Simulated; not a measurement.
# Sn2, PBE: a self-consistent calculation at fixed positions

Program: an electronic-structure code (development build), plane waves with its own PAW datasets. The cell matches entry 7040217 of the Crystallography Open Database, at 1.022 times its volume per atom.

## Input

Lengths are in Å, energies in eV and positions fractional. Keys for the starting density, mixing and convergence are left out.

```yaml
crystal:
  lattice:
    - [-2.93717825, 2.93717825, 1.60262372]
    - [2.93717825, -2.93717825, 1.60262372]
    - [2.93717825, 2.93717825, -1.60262372]
  atoms:
    - { symbol: Sn, position: [0.125, 0.875, 0.25] }
    - { symbol: Sn, position: [0.875, 0.125, 0.75] }
kpoints:
  mp_grid: { grid: [6, 6, 4], shift: [0.0, 0.0, 0.5] }
magnetization:
  spin_polarized: false
scf:
  occupations: { method: gaussian, width: 0.2033 }
hamiltonian:
  pseudopotentials: { kind: paw }
  xc: pbe
basis:
  ecutwfc: 420
```

## Result

- Free energy: -12048.3573 eV per cell, -6024.1787 eV per atom (its zero depends on the PAW datasets)
- Energy extrapolated to zero smearing: -12048.3505 eV per cell
- Valence electrons: 28
- k-points at the start of the run: 42
- Spin: not polarised

Electrons near each atom are the smooth valence density's integral over a sphere (radii in Å: Sn 1.40). The spheres may overlap, only waves up to 11 Å⁻¹ are summed, and the values aren't ionic charges.

| Atom | Electrons |
|---|---|
| Sn 1 | 12.19 |
| Sn 2 | 12.19 |

Long-wave Fourier components of the smooth valence density, as its integral over the cell times exp(-iG·r), in electrons:

| h k l | d, Å | Re | Im |
|---|---|---|---|
| 1 -1 1 | 2.937 | -15.9 | 0.00 |
| 1 -1 -1 | 2.937 | 15.9 | 0.00 |
| 0 1 0 | 2.814 | 10.9 | 0.00 |
| 0 1 -1 | 2.814 | -10.9 | 0.00 |
| 1 0 0 | 2.814 | 10.9 | 0.00 |
| 1 0 -1 | 2.814 | 10.9 | 0.00 |
| 0 0 2 | 2.077 | -10.9 | 0.00 |
| 2 -2 0 | 2.077 | -10.9 | 0.00 |
| 0 1 1 | 2.032 | 7.49 | 0.00 |
| 0 1 -2 | 2.032 | -7.48 | 0.00 |
| 1 0 1 | 2.032 | -7.49 | 0.00 |
| 1 0 -2 | 2.032 | -7.48 | 0.00 |
| 1 -2 0 | 2.032 | -7.48 | 0.00 |
| 1 -2 1 | 2.032 | -7.48 | 0.00 |

This state isn't known to be the ground state.
